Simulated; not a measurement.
# Te6Si2La6, PBE: a self-consistent calculation at fixed positions

Program: an electronic-structure code (development build), plane waves with its own PAW datasets. The cell is a slab in vacuum. It was generated, and needn't be a real material.

## Input

Lengths are in Å, energies in eV and positions fractional. Keys for the starting density, mixing and convergence are left out.

```yaml
crystal:
  lattice:
    - [8.708415, 0.0, 0.0]
    - [0.474568, -13.36393, 0.0]
    - [0.0, 0.0, 15.987131]
  atoms:
    - { symbol: Te, position: [0.164339, 0.551645, 0.043041] }
    - { symbol: Te, position: [0.048198, 0.056879, 0.175979] }
    - { symbol: Si, position: [0.30935, 0.556711, 0.175076] }
    - { symbol: Si, position: [0.882351, 0.051953, 0.036825] }
    - { symbol: La, position: [0.096669, 0.789125, 0.103801] }
    - { symbol: La, position: [0.106396, 0.304469, 0.103865] }
    - { symbol: La, position: [0.793151, 0.554487, 0.122129] }
    - { symbol: La, position: [0.401637, 0.039893, 0.076076] }
    - { symbol: La, position: [0.696678, 0.212539, 0.236443] }
    - { symbol: La, position: [0.730745, 0.899344, 0.244235] }
    - { symbol: Te, position: [0.460195, 0.413431, 0.182105] }
    - { symbol: Te, position: [0.737142, 0.904468, 0.019237] }
    - { symbol: Te, position: [0.720896, 0.190012, 0.034399] }
    - { symbol: Te, position: [0.468078, 0.696677, 0.182374] }
kpoints:
  mp_grid: { grid: [2, 2, 1], shift: [0.0, 0.5, 0.0] }
magnetization:
  spin_polarized: false
scf:
  occupations: { method: fermi_dirac }
  lower_state_search: "off"
hamiltonian:
  pseudopotentials: { kind: paw }
  xc: pbe
basis:
  ecutwfc: 420
```

## Result

- Free energy: -80649.6514 eV per cell, -5760.6894 eV per atom (its zero depends on the PAW datasets)
- Energy extrapolated to zero smearing: -80649.2000 eV per cell
- Valence electrons: 170
- k-points at the start of the run: 2
- Spin: not polarised

Electrons near each atom are the smooth valence density's integral over a sphere (radii in Å: Te 1.40, Si 1.40, La 1.40). The spheres may overlap, only waves up to 11 Å⁻¹ are summed, and the values aren't ionic charges.

| Atom | Electrons |
|---|---|
| Te 1 | 14.19 |
| Te 2 | 14.09 |
| Si 3 | 3.64 |
| Si 4 | 3.51 |
| La 5 | 8.11 |
| La 6 | 8.11 |
| La 7 | 8.10 |
| La 8 | 8.10 |
| La 9 | 8.13 |
| La 10 | 8.11 |
| Te 11 | 14.26 |
| Te 12 | 14.18 |
| Te 13 | 14.27 |
| Te 14 | 14.21 |

Long-wave Fourier components of the smooth valence density, as its integral over the cell times exp(-iG·r), in electrons:

| h k l | d, Å | Re | Im |
|---|---|---|---|
| 0 0 1 | 15.987 | 106 | -102 |
| 0 1 0 | 13.364 | 10.0 | -2.13 |
| 0 1 1 | 10.253 | 5.41 | -1.68 |
| 0 1 -1 | 10.253 | 7.53 | -0.53 |
| 1 0 0 | 8.703 | -4.01 | 15.2 |
| 0 0 2 | 7.994 | 4.91 | -92.4 |
| 1 0 1 | 7.644 | 10.0 | 16.5 |
| 1 0 -1 | 7.644 | 2.30 | -2.71 |
| 1 1 0 | 7.414 | 21.4 | 28.0 |
| 1 -1 0 | 7.177 | 3.84 | 33.1 |
| 0 1 2 | 6.860 | 7.44 | 5.21 |
| 0 1 -2 | 6.860 | 7.52 | -6.80 |
| 1 1 1 | 6.726 | 9.56 | 0.71 |
| 1 1 -1 | 6.726 | 0.41 | 45.6 |

This state isn't known to be the ground state.
